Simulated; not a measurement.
# Tl2As2Na2, r2SCAN: a self-consistent calculation at fixed positions

Program: an electronic-structure code (development build), plane waves with its own PAW datasets. The cell is a known structure type with other elements put in, at an estimated volume, with no exact symmetry. It was generated, and needn't be a real material.

## Input

Lengths are in Å, energies in eV and positions fractional. Keys for the starting density, mixing and convergence are left out.

```yaml
crystal:
  lattice:
    - [1.89422127, 3.543744, 0.14603833]
    - [-1.96583753, 3.58509201, -0.00452233]
    - [0.44121858, 0.23943617, 11.89654066]
  atoms:
    - { symbol: Tl, position: [0.005586, 0.012611, 0.343086] }
    - { symbol: Tl, position: [0.927866, 0.024481, 0.865443] }
    - { symbol: As, position: [0.378642, 0.283938, 0.4819] }
    - { symbol: As, position: [0.698272, 0.660718, 0.955391] }
    - { symbol: Na, position: [0.712263, 0.638725, 0.654279] }
    - { symbol: Na, position: [0.366916, 0.311121, 0.141056] }
kpoints:
  mp_grid: { grid: [5, 5, 2], shift: [0.0, 0.5, 0.5] }
magnetization:
  spin_polarized: false
scf:
  occupations: { method: gaussian, width: 0.1563 }
  lower_state_search: "off"
hamiltonian:
  pseudopotentials: { kind: paw }
  xc: r2scan
basis:
  ecutwfc: 500
```

## Result

- Free energy: -35623.2457 eV per cell, -5937.2076 eV per atom (its zero depends on the PAW datasets)
- Energy extrapolated to zero smearing: -35623.2256 eV per cell
- Valence electrons: 74
- k-points at the start of the run: 25
- Spin: not polarised

Electrons near each atom are the smooth valence density's integral over a sphere (radii in Å: Tl 1.40, As 1.40, Na 1.40). The spheres may overlap, only waves up to 11 Å⁻¹ are summed, and the values aren't ionic charges.

| Atom | Electrons |
|---|---|
| Tl 1 | 11.34 |
| Tl 2 | 11.57 |
| As 3 | 13.94 |
| As 4 | 14.30 |
| Na 5 | 8.22 |
| Na 6 | 8.20 |

Long-wave Fourier components of the smooth valence density, as its integral over the cell times exp(-iG·r), in electrons:

| h k l | d, Å | Re | Im |
|---|---|---|---|
| 0 0 1 | 11.863 | 1.44 | 1.74 |
| 0 0 2 | 5.931 | 14.4 | 15.4 |
| 0 0 3 | 3.954 | -1.19 | 6.64 |
| 1 1 0 | 3.562 | -4.27 | 2.92 |
| 1 1 1 | 3.450 | 10.5 | -11.5 |
| 0 1 0 | 3.421 | 0.46 | -4.33 |
| 1 1 -1 | 3.373 | -10.2 | -4.94 |
| 1 0 0 | 3.356 | -2.79 | 7.42 |
| 0 1 -1 | 3.330 | 11.1 | 15.5 |
| 1 0 1 | 3.304 | -13.1 | 13.4 |
| 0 1 1 | 3.245 | -14.0 | 7.81 |
| 1 0 -1 | 3.158 | 18.1 | 11.0 |
| 1 1 2 | 3.111 | -10.7 | 17.8 |
| 1 0 2 | 3.035 | -17.2 | 14.9 |

This state isn't known to be the ground state.
